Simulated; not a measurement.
# Ge2Au2Y2, PBE0: a self-consistent calculation at fixed positions

Program: an electronic-structure code (development build), plane waves with its own PAW datasets. The cell is strained, with displaced atoms. It was generated, and needn't be a real material.

## Input

Lengths are in Å, energies in eV and positions fractional. Keys for the starting density, mixing and convergence are left out.

```yaml
crystal:
  lattice:
    - [2.160155, 3.736167, 0.005085]
    - [-2.16411, 3.73845, 0.020651]
    - [-0.025798, 0.024625, 7.212624]
  atoms:
    - { symbol: Ge, position: [0.378211, 0.30773, 0.802124] }
    - { symbol: Ge, position: [0.714186, 0.647728, 0.274666] }
    - { symbol: Au, position: [0.301818, 0.281811, 0.281501] }
    - { symbol: Au, position: [0.710119, 0.633669, 0.751874] }
    - { symbol: "Y", position: [0.938747, 0.014504, 0.009112] }
    - { symbol: "Y", position: [0.959993, 0.006856, 0.52176] }
kpoints:
  mp_grid: { grid: [3, 3, 2], shift: [0, 0, 0] }
magnetization:
  spin_polarized: false
scf:
  occupations: { method: fermi_dirac }
hamiltonian:
  pseudopotentials: { kind: paw }
  xc: pbe0
basis:
  ecutwfc: 420
```

## Result

The hybrid ran on the mesh above. Its free energy and density were then corrected to a 5×5×3 mesh, by adding the change that a PBE run showed between the two meshes.

- Free energy: -42595.6404 eV per cell, -7099.2734 eV per atom (its zero depends on the PAW datasets)
- Valence electrons: 88
- k-points at the start of the run: 10
- Spin: not polarised

Electrons near each atom are the smooth valence density's integral over a sphere (radii in Å: Ge 1.40, Au 1.40, Y 1.40). The spheres may overlap, only waves up to 11 Å⁻¹ are summed, and the values aren't ionic charges.

| Atom | Electrons |
|---|---|
| Ge 1 | 13.35 |
| Ge 2 | 13.51 |
| Au 3 | 18.25 |
| Au 4 | 18.21 |
| Y 5 | 8.98 |
| Y 6 | 8.91 |

Long-wave Fourier components of the smooth valence density, as the integral over the cell of the density times exp(-iG·r), in electrons:

| h k l | d, Å | Re | Im |
|---|---|---|---|
| 0 0 1 | 7.212 | -0.95 | 0.53 |
| 0 1 0 | 3.745 | -9.36 | -5.64 |
| 1 0 0 | 3.741 | -5.81 | 7.54 |
| 1 1 0 | 3.737 | -18.3 | 0.42 |
| 0 0 2 | 3.606 | -32.1 | 12.9 |
| 0 1 1 | 3.337 | -4.30 | -5.05 |
| 1 1 1 | 3.328 | 1.81 | 10.4 |
| 1 0 -1 | 3.325 | 6.13 | 2.89 |
| 1 0 1 | 3.317 | -9.16 | -4.02 |
| 0 1 -1 | 3.310 | 4.66 | 0.79 |
| 1 1 -1 | 3.309 | 1.72 | -3.50 |
| 0 1 2 | 2.610 | 31.2 | -5.30 |
| 1 1 2 | 2.604 | 25.8 | -3.18 |
| 1 0 -2 | 2.600 | 15.4 | 5.73 |

This state isn't known to be the ground state.
